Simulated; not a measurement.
# BeAg, r2SCAN: a self-consistent calculation at fixed positions

Program: an electronic-structure code (development build), plane waves with its own PAW datasets. The cell is a known structure type with other elements put in, then strained and with its atoms displaced. It was generated, and needn't be a real material.

## Input

Lengths are in Å, energies in eV and positions fractional. Keys for the starting density, mixing and convergence are left out.

```yaml
crystal:
  lattice:
    - [2.962286, 0.001967, 0.00128]
    - [0.001967, 2.945662, -0.00032]
    - [0.00128, -0.00032, 2.950424]
  atoms:
    - { symbol: Be, position: [0.041249, 0.007659, 0.983909] }
    - { symbol: Ag, position: [0.521742, 0.496649, 0.519062] }
kpoints:
  mp_grid: { grid: [6, 6, 6], shift: [0.5, 0.5, 0.0] }
magnetization:
  spin_polarized: false
scf:
  occupations: { method: fermi_dirac }
  lower_state_search: "off"
hamiltonian:
  pseudopotentials: { kind: paw }
  xc: r2scan
basis:
  ecutwfc: 500
```

## Result

- Free energy: -7696.8926 eV per cell, -3848.4463 eV per atom (its zero depends on the PAW datasets)
- Energy extrapolated to zero smearing: -7696.8855 eV per cell
- Valence electrons: 21
- k-points at the start of the run: 108
- Spin: not polarised

Electrons near each atom are the smooth valence density's integral over a sphere (radii in Å: Be 1.31, Ag 1.40). The spheres may overlap, only waves up to 11 Å⁻¹ are summed, and the values aren't ionic charges.

| Atom | Electrons |
|---|---|
| Be 1 | 1.80 |
| Ag 2 | 18.30 |

Long-wave Fourier components of the smooth valence density, as its integral over the cell times exp(-iG·r), in electrons:

| h k l | d, Å | Re | Im |
|---|---|---|---|
| 1 0 0 | 2.962 | -11.9 | 1.56 |
| 0 0 1 | 2.950 | -11.9 | 1.56 |
| 0 1 0 | 2.946 | -11.9 | -0.29 |
| 1 0 1 | 2.091 | 8.56 | -2.24 |
| 1 1 0 | 2.090 | 8.76 | -1.03 |
| 1 0 -1 | 2.090 | 8.83 | -0.17 |
| 1 -1 0 | 2.087 | 8.70 | -1.39 |
| 0 1 -1 | 2.085 | 8.71 | 1.22 |
| 0 1 1 | 2.084 | 8.76 | -0.86 |
| 1 1 1 | 1.706 | -6.38 | 1.53 |
| 1 1 -1 | 1.705 | -6.56 | -0.01 |
| 1 -1 1 | 1.705 | -6.31 | 1.79 |
| 1 -1 -1 | 1.703 | -6.54 | 0.26 |
| 2 0 0 | 1.481 | 4.66 | -1.30 |

This state isn't known to be the ground state.
